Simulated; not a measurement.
# Ba2Ti2O6, r2SCAN: a self-consistent calculation at fixed positions

Program: an electronic-structure code (development build), plane waves with its own PAW datasets. The cell matches entry 9016638 of the Crystallography Open Database, at 1.008 times its volume per atom.

## Input

Lengths are in Å, energies in eV and positions fractional. Keys for the starting density, mixing and convergence are left out.

```yaml
crystal:
  lattice:
    - [-3.99824916, 0.0, 0.0]
    - [0.0, -2.84527058, 2.85279099]
    - [0.0, 5.69054116, 5.70558197]
  atoms:
    - { symbol: Ba, position: [0.0, 0.0, 0.0] }
    - { symbol: Ba, position: [0.0, 0.0, 0.5] }
    - { symbol: Ti, position: [0.5, 0.5169, 0.25845] }
    - { symbol: Ti, position: [0.5, 0.5169, 0.75845] }
    - { symbol: O, position: [0.0, 0.401, 0.2005] }
    - { symbol: O, position: [0.0, 0.401, 0.7005] }
    - { symbol: O, position: [0.5, 0.9926, 0.2523] }
    - { symbol: O, position: [0.5, 0.9926, 0.7523] }
    - { symbol: O, position: [0.5, 0.5046, 0.4963] }
    - { symbol: O, position: [0.5, 0.5046, 0.9963] }
kpoints:
  mp_grid: { grid: [5, 5, 3], shift: [0.0, 0.5, 0.5] }
magnetization:
  spin_polarized: false
scf:
  occupations: { method: fermi_dirac }
hamiltonian:
  pseudopotentials: { kind: paw }
  xc: r2scan
basis:
  ecutwfc: 500
```

## Result

- Free energy: -20365.4720 eV per cell, -2036.5472 eV per atom (its zero depends on the PAW datasets)
- Energy extrapolated to zero smearing: -20365.4720 eV per cell
- Valence electrons: 80
- k-points at the start of the run: 24
- Spin: not polarised

Electrons near each atom are the smooth valence density's integral over a sphere (radii in Å: Ba 1.40, Ti 1.40, O 0.95). The spheres may overlap, only waves up to 11 Å⁻¹ are summed, and the values aren't ionic charges.

| Atom | Electrons |
|---|---|
| Ba 1 | 7.52 |
| Ba 2 | 7.52 |
| Ti 3 | 11.47 |
| Ti 4 | 11.47 |
| O 5 | 5.72 |
| O 6 | 5.72 |
| O 7 | 5.73 |
| O 8 | 5.73 |
| O 9 | 5.73 |
| O 10 | 5.73 |

Long-wave Fourier components of the smooth valence density, as its integral over the cell times exp(-iG·r), in electrons:

| h k l | d, Å | Re | Im |
|---|---|---|---|
| 0 1 0 | 4.029 | -14.9 | -3.44 |
| 0 0 2 | 4.029 | -14.9 | -3.44 |
| 1 0 0 | 3.998 | -17.0 | 0.00 |
| 0 1 2 | 2.853 | 4.88 | 5.14 |
| 0 1 -2 | 2.845 | 11.1 | 0.00 |
| 1 1 0 | 2.838 | 12.6 | -7.26 |
| 1 -1 0 | 2.838 | 12.6 | 7.26 |
| 1 0 2 | 2.838 | 12.6 | -7.26 |
| 1 0 -2 | 2.838 | 12.6 | 7.26 |
| 1 1 2 | 2.322 | 9.60 | 9.76 |
| 1 -1 -2 | 2.322 | 9.60 | -9.76 |
| 1 1 -2 | 2.318 | 14.2 | 0.00 |
| 1 -1 2 | 2.318 | 14.2 | 0.00 |
| 0 2 0 | 2.015 | 25.6 | 4.12 |

This state isn't known to be the ground state.
